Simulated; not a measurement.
# CsF6Bi, r2SCAN: a self-consistent calculation at fixed positions

Program: an electronic-structure code (development build), plane waves with its own PAW datasets. The cell is strained, with displaced atoms. It was generated, and needn't be a real material.

## Input

Lengths are in Å, energies in eV and positions fractional. Keys for the starting density, mixing and convergence are left out.

```yaml
crystal:
  lattice:
    - [4.086964, 2.441485, 2.833799]
    - [-4.077859, 2.413267, 2.84413]
    - [-0.019884, -4.787606, 2.783224]
  atoms:
    - { symbol: Cs, position: [0.513927, 0.495638, 0.499354] }
    - { symbol: F, position: [0.72727, 0.796454, 0.085923] }
    - { symbol: F, position: [0.092211, 0.710766, 0.786564] }
    - { symbol: F, position: [0.798867, 0.111578, 0.715417] }
    - { symbol: F, position: [0.281557, 0.193026, 0.912904] }
    - { symbol: F, position: [0.883621, 0.296874, 0.202353] }
    - { symbol: F, position: [0.223249, 0.880196, 0.286569] }
    - { symbol: Bi, position: [0.013549, 0.989471, 0.004648] }
kpoints:
  mp_grid: { grid: [4, 4, 4], shift: [0.0, 0.0, 0.5] }
magnetization:
  spin_polarized: false
scf:
  occupations: { method: fermi_dirac, width: 0.0198 }
  lower_state_search: "off"
hamiltonian:
  pseudopotentials: { kind: paw }
  xc: r2scan
basis:
  ecutwfc: 500
```

## Result

- Free energy: -22956.9349 eV per cell, -2869.6169 eV per atom (its zero depends on the PAW datasets)
- Energy extrapolated to zero smearing: -22956.9349 eV per cell
- Valence electrons: 66
- k-points at the start of the run: 32
- Spin: not polarised

Electrons near each atom are the smooth valence density's integral over a sphere (radii in Å: Cs 1.40, F 0.96, Bi 1.40). The spheres may overlap, only waves up to 11 Å⁻¹ are summed, and the values aren't ionic charges.

| Atom | Electrons |
|---|---|
| Cs 1 | 6.67 |
| F 2 | 6.72 |
| F 3 | 6.73 |
| F 4 | 6.69 |
| F 5 | 6.73 |
| F 6 | 6.66 |
| F 7 | 6.71 |
| Bi 8 | 13.25 |

Long-wave Fourier components of the smooth valence density, as the integral over the cell of the density times exp(-iG·r), in electrons:

| h k l | d, Å | Re | Im |
|---|---|---|---|
| 1 0 0 | 5.465 | 16.7 | 0.27 |
| 0 1 0 | 5.459 | 15.9 | 1.02 |
| 0 0 1 | 5.447 | 17.1 | -0.17 |
| 1 0 -1 | 4.157 | 13.0 | -1.62 |
| 0 1 -1 | 4.131 | 12.6 | -0.02 |
| 1 -1 0 | 4.082 | 9.59 | -3.07 |
| 1 1 0 | 3.674 | 15.9 | -0.68 |
| 0 1 1 | 3.629 | 16.1 | 0.79 |
| 1 0 1 | 3.616 | 15.0 | 0.48 |
| 1 1 -1 | 3.337 | 9.91 | 0.32 |
| 1 -1 -1 | 3.278 | 12.5 | -2.57 |
| 1 -1 1 | 3.256 | 11.6 | -0.31 |
| 1 1 1 | 2.820 | -19.7 | -0.61 |
| 2 0 0 | 2.733 | -6.98 | 0.63 |

This state isn't known to be the ground state.
